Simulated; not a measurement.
# B2Np, PBE: a self-consistent calculation at fixed positions

Program: an electronic-structure code (development build), plane waves with its own PAW datasets. The cell matches entry 4027827 of the Crystallography Open Database, at 1.013 times its volume per atom.

## Input

Lengths are in Å, energies in eV and positions fractional. Keys for the starting density, mixing and convergence are left out.

```yaml
crystal:
  lattice:
    - [1.589207, 2.752586, 0.0]
    - [-1.589207, 2.752586, 0.0]
    - [0.0, 0.0, 3.991846]
  atoms:
    - { symbol: B, position: [0.3333, 0.3334, 0.5] }
    - { symbol: B, position: [0.6666, 0.6667, 0.5] }
    - { symbol: Np, position: [0.0, 0.0, 0.0] }
kpoints:
  mp_grid: { grid: [6, 6, 5], shift: [0.0, 0.0, 0.5] }
magnetization:
  spin_polarized: false
scf:
  occupations: { method: fermi_dirac }
  lower_state_search: "off"
hamiltonian:
  pseudopotentials: { kind: paw }
  xc: pbe
basis:
  ecutwfc: 420
```

## Result

- Free energy: -14877.5567 eV per cell, -4959.1856 eV per atom (its zero depends on the PAW datasets)
- Energy extrapolated to zero smearing: -14877.4634 eV per cell
- Valence electrons: 21
- k-points at the start of the run: 39
- Spin: not polarised

Electrons near each atom are the smooth valence density's integral over a sphere (radii in Å: B 1.15, Np 1.40). The spheres may overlap, only waves up to 11 Å⁻¹ are summed, and the values aren't ionic charges.

| Atom | Electrons |
|---|---|
| B 1 | 3.14 |
| B 2 | 3.14 |
| Np 3 | 12.33 |

Long-wave Fourier components of the smooth valence density, as the integral over the cell of the density times exp(-iG·r), in electrons:

| h k l | d, Å | Re | Im |
|---|---|---|---|
| 0 0 1 | 3.992 | 5.19 | 0.00 |
| 0 1 0 | 2.753 | 4.35 | 0.00 |
| 1 0 0 | 2.753 | 4.35 | 0.00 |
| 1 1 0 | 2.753 | 4.35 | 0.00 |
| 0 1 1 | 2.266 | 4.55 | 0.00 |
| 0 1 -1 | 2.266 | 4.55 | 0.00 |
| 1 0 1 | 2.266 | 4.55 | 0.00 |
| 1 0 -1 | 2.266 | 4.55 | 0.00 |
| 1 1 1 | 2.266 | 4.55 | 0.00 |
| 1 1 -1 | 2.266 | 4.55 | 0.00 |
| 0 0 2 | 1.996 | 3.74 | 0.00 |
| 0 1 2 | 1.616 | 1.12 | 0.00 |
| 0 1 -2 | 1.616 | 1.12 | 0.00 |
| 1 0 2 | 1.616 | 1.12 | 0.00 |

This state isn't known to be the ground state.
